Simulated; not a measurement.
# Cd2Mg2P2ZrGaNi2, r2SCAN: a self-consistent calculation at fixed positions

Program: an electronic-structure code (development build), plane waves with its own PAW datasets. The cell is a stack of two films. It was generated, and needn't be a real material.

## Input

Lengths are in Å, energies in eV and positions fractional. Keys for the starting density, mixing and convergence are left out.

```yaml
crystal:
  lattice:
    - [4.403474, -0.032017, -0.029832]
    - [2.17401, 3.604009, -0.101818]
    - [-0.0799, -0.268761, 12.149139]
  atoms:
    - { symbol: Cd, position: [0.136885, 0.864734, 0.054001] }
    - { symbol: Cd, position: [0.491438, 0.130172, 0.354628] }
    - { symbol: Mg, position: [0.107416, 0.894581, 0.29381] }
    - { symbol: Mg, position: [0.526712, 0.123586, 0.600161] }
    - { symbol: P, position: [0.441371, 0.096001, 0.117445] }
    - { symbol: P, position: [0.868298, 0.49631, 0.430984] }
    - { symbol: Zr, position: [0.675353, 0.621477, 0.720126] }
    - { symbol: Ga, position: [0.297058, 0.261181, 0.856783] }
    - { symbol: Ni, position: [0.613965, 0.63511, 0.910231] }
    - { symbol: Ni, position: [0.97938, 0.874243, 0.802893] }
kpoints:
  mp_grid: { grid: [5, 5, 2], shift: [0.0, 0.5, 0.0] }
magnetization:
  spin_polarized: false
scf:
  occupations: { method: fermi_dirac, width: 0.0394 }
  lower_state_search: "off"
hamiltonian:
  pseudopotentials: { kind: paw }
  xc: r2scan
basis:
  ecutwfc: 500
```

## Result

- Free energy: -41579.8942 eV per cell, -4157.9894 eV per atom (its zero depends on the PAW datasets)
- Energy extrapolated to zero smearing: -41579.8867 eV per cell
- Valence electrons: 131
- k-points at the start of the run: 26
- Spin: not polarised

Electrons near each atom are the smooth valence density's integral over a sphere (radii in Å: Cd 1.40, Mg 1.40, P 1.39, Zr 1.40, Ga 1.40, Ni 1.38). The spheres may overlap, only waves up to 11 Å⁻¹ are summed, and the values aren't ionic charges.

| Atom | Electrons |
|---|---|
| Cd 1 | 19.02 |
| Cd 2 | 19.04 |
| Mg 3 | 9.04 |
| Mg 4 | 9.07 |
| P 5 | 4.62 |
| P 6 | 4.44 |
| Zr 7 | 10.33 |
| Ga 8 | 12.26 |
| Ni 9 | 17.82 |
| Ni 10 | 17.87 |

Long-wave Fourier components of the smooth valence density, as its integral over the cell times exp(-iG·r), in electrons:

| h k l | d, Å | Re | Im |
|---|---|---|---|
| 0 0 1 | 12.138 | 21.7 | 16.7 |
| 0 0 2 | 6.069 | -10.5 | 34.4 |
| 0 0 3 | 4.046 | 8.57 | -7.22 |
| 1 0 0 | 3.787 | -10.4 | -6.24 |
| 1 1 0 | 3.736 | 0.60 | 8.74 |
| 1 0 1 | 3.628 | -1.74 | -8.85 |
| 0 1 0 | 3.617 | 26.0 | 14.8 |
| 1 1 -1 | 3.607 | 14.8 | -9.66 |
| 1 0 -1 | 3.603 | 28.9 | -12.3 |
| 1 1 1 | 3.535 | 23.8 | -19.2 |
| 0 1 -1 | 3.511 | 7.38 | 39.7 |
| 0 1 1 | 3.423 | -14.6 | 9.85 |
| 1 1 -2 | 3.233 | 3.90 | 0.80 |
| 1 0 2 | 3.231 | -10.8 | -13.0 |

This state isn't known to be the ground state.
